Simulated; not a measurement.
# Pb4O4H4Cl4Ge2Zr2S2, r2SCAN: a self-consistent calculation at fixed positions

Program: an electronic-structure code (development build), plane waves with its own PAW datasets. The cell is a stack of two films. It was generated, and needn't be a real material.

## Input

Lengths are in Å, energies in eV and positions fractional. Keys for the starting density, mixing and convergence are left out.

```yaml
crystal:
  lattice:
    - [10.273901, -0.010039, 0.004166]
    - [-0.003682, 3.766085, 0.002291]
    - [0.00392, 0.005878, 9.656844]
  atoms:
    - { symbol: Pb, position: [0.959099, 0.87616, 0.151284] }
    - { symbol: Pb, position: [0.348232, 0.895576, 0.277608] }
    - { symbol: Pb, position: [0.596822, 0.389705, 0.443797] }
    - { symbol: Pb, position: [0.98702, 0.400577, 0.561741] }
    - { symbol: O, position: [0.047212, 0.881906, 0.406421] }
    - { symbol: O, position: [0.494478, 0.887111, 0.470567] }
    - { symbol: O, position: [0.464342, 0.395315, 0.237122] }
    - { symbol: O, position: [0.907264, 0.363401, 0.312868] }
    - { symbol: H, position: [0.121102, 0.884922, 0.43684] }
    - { symbol: H, position: [0.472607, 0.88145, 0.60226] }
    - { symbol: H, position: [0.45434, 0.423743, 0.118076] }
    - { symbol: H, position: [0.818238, 0.390619, 0.274949] }
    - { symbol: Cl, position: [0.700287, 0.908571, 0.16687] }
    - { symbol: Cl, position: [0.791114, 0.912724, 0.624731] }
    - { symbol: Cl, position: [0.159453, 0.422051, 0.085925] }
    - { symbol: Cl, position: [0.245531, 0.405052, 0.550303] }
    - { symbol: Ge, position: [0.006248, 0.402712, 0.792293] }
    - { symbol: Ge, position: [0.095829, 0.926471, 0.925619] }
    - { symbol: Zr, position: [0.322004, 0.399454, 0.851615] }
    - { symbol: Zr, position: [0.776908, 0.916123, 0.871143] }
    - { symbol: S, position: [0.611853, 0.421946, 0.756229] }
    - { symbol: S, position: [0.497329, 0.893706, 0.958053] }
kpoints:
  mp_grid: { grid: [2, 5, 2], shift: [0.0, 0.5, 0.5] }
magnetization:
  spin_polarized: false
scf:
  occupations: { method: fermi_dirac, width: 0.0196 }
  lower_state_search: "off"
hamiltonian:
  pseudopotentials: { kind: paw }
  xc: r2scan
basis:
  ecutwfc: 500
```

## Result

- Free energy: -73163.3117 eV per cell, -3325.6051 eV per atom (its zero depends on the PAW datasets)
- Energy extrapolated to zero smearing: -73163.3038 eV per cell
- Valence electrons: 176
- k-points at the start of the run: 10
- Spin: not polarised

Electrons near each atom are the smooth valence density's integral over a sphere (radii in Å: Pb 1.40, O 0.95, H 0.66, Cl 1.28, Ge 1.40, Zr 1.40, S 1.32). The spheres may overlap, only waves up to 11 Å⁻¹ are summed, and the values aren't ionic charges.

| Atom | Electrons |
|---|---|
| Pb 1 | 12.02 |
| Pb 2 | 11.95 |
| Pb 3 | 12.02 |
| Pb 4 | 12.13 |
| O 5 | 5.97 |
| O 6 | 5.73 |
| O 7 | 5.75 |
| O 8 | 5.78 |
| H 9 | 1.58 |
| H 10 | 0.53 |
| H 11 | 0.68 |
| H 12 | 1.02 |
| Cl 13 | 6.25 |
| Cl 14 | 6.38 |
| Cl 15 | 6.37 |
| Cl 16 | 6.24 |
| Ge 17 | 13.44 |
| Ge 18 | 13.21 |
| Zr 19 | 9.66 |
| Zr 20 | 9.83 |
| S 21 | 5.28 |
| S 22 | 5.22 |

Long-wave Fourier components of the smooth valence density, as its integral over the cell times exp(-iG·r), in electrons:

| h k l | d, Å | Re | Im |
|---|---|---|---|
| 1 0 0 | 10.274 | 20.7 | -2.07 |
| 0 0 1 | 9.657 | 0.88 | 0.56 |
| 1 0 1 | 7.039 | 7.72 | 6.32 |
| 1 0 -1 | 7.034 | 14.4 | -22.9 |
| 2 0 0 | 5.137 | 29.0 | -0.09 |
| 0 0 2 | 4.828 | -2.46 | 19.7 |
| 2 0 1 | 4.537 | 1.63 | -7.32 |
| 2 0 -1 | 4.534 | -20.7 | 4.61 |
| 1 0 2 | 4.371 | 8.09 | -12.0 |
| 1 0 -2 | 4.369 | -7.44 | 3.93 |
| 0 1 0 | 3.766 | 0.34 | -0.56 |
| 1 -1 0 | 3.538 | 3.92 | 5.92 |
| 1 1 0 | 3.534 | -0.93 | 6.28 |
| 2 0 2 | 3.520 | 9.36 | -21.6 |

This state isn't known to be the ground state.
